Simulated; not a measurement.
# Au2Sm2, PBE: a self-consistent calculation at fixed positions

Program: an electronic-structure code (development build), plane waves with its own PAW datasets. The cell matches entry 1510300 of the Crystallography Open Database, at 0.972 times its volume per atom.

## Input

Lengths are in Å, energies in eV and positions fractional. Keys for the starting density, mixing and convergence are left out.

```yaml
crystal:
  lattice:
    - [3.58739315, 3.58739315, 0.0]
    - [0.0, 3.58739315, 3.58739315]
    - [3.58739315, 0.0, 3.58739315]
  atoms:
    - { symbol: Au, position: [0.0, 0.0, 0.0] }
    - { symbol: Au, position: [0.5, 0.5, 0.5] }
    - { symbol: Sm, position: [0.25, 0.25, 0.25], spin: 5.0 }
    - { symbol: Sm, position: [0.75, 0.75, 0.75], spin: 5.0 }
kpoints:
  mp_grid: { grid: [4, 4, 4], shift: [0.0, 0.0, 0.0] }
magnetization:
  spin_polarized: true
scf:
  occupations: { method: fermi_dirac }
  lower_state_search: "off"
hamiltonian:
  pseudopotentials: { kind: paw }
  xc: pbe
basis:
  ecutwfc: 420
```

## Result

- Free energy: -42790.8649 eV per cell, -10697.7162 eV per atom (its zero depends on the PAW datasets)
- Energy extrapolated to zero smearing: -42790.6305 eV per cell
- Valence electrons: 70
- k-points at the start of the run: 8
- Spin: collinear
- Total spin moment of the cell: about 11.6 μB

Electrons near each atom are the smooth valence density's integral over a sphere (radii in Å: Au 1.40, Sm 1.40). The spheres may overlap, only waves up to 11 Å⁻¹ are summed, and the values aren't ionic charges. The spin moments are the program's own, from other spheres that don't overlap.

| Atom | Electrons | Spin moment, μB |
|---|---|---|
| Au 1 | 17.92 | 0.01 |
| Au 2 | 17.92 | 0.01 |
| Sm 3 | 13.82 | 5.59 |
| Sm 4 | 13.82 | 5.59 |

Long-wave Fourier components of the smooth valence density, as its integral over the cell times exp(-iG·r), in electrons:

| h k l | d, Å | Re | Im |
|---|---|---|---|
| 0 1 1 | 3.587 | 6.61 | 0.00 |
| 1 0 1 | 3.587 | 6.61 | 0.00 |
| 1 1 0 | 3.587 | 6.61 | 0.00 |
| 0 1 -1 | 2.537 | 34.3 | 0.00 |
| 1 0 -1 | 2.537 | 34.3 | 0.00 |
| 1 1 2 | 2.537 | 34.3 | 0.00 |
| 1 -1 0 | 2.537 | 34.3 | 0.00 |
| 1 2 1 | 2.537 | 34.3 | 0.00 |
| 2 1 1 | 2.537 | 34.3 | 0.00 |
| 0 0 2 | 2.071 | 3.65 | 0.00 |
| 0 2 0 | 2.071 | 3.65 | 0.00 |
| 2 0 0 | 2.071 | 3.65 | 0.00 |
| 2 2 2 | 2.071 | 3.65 | 0.00 |
| 0 2 2 | 1.794 | 19.8 | 0.00 |

This state isn't known to be the ground state. An open f shell has many self-consistent states, and a run often ends in a higher one.
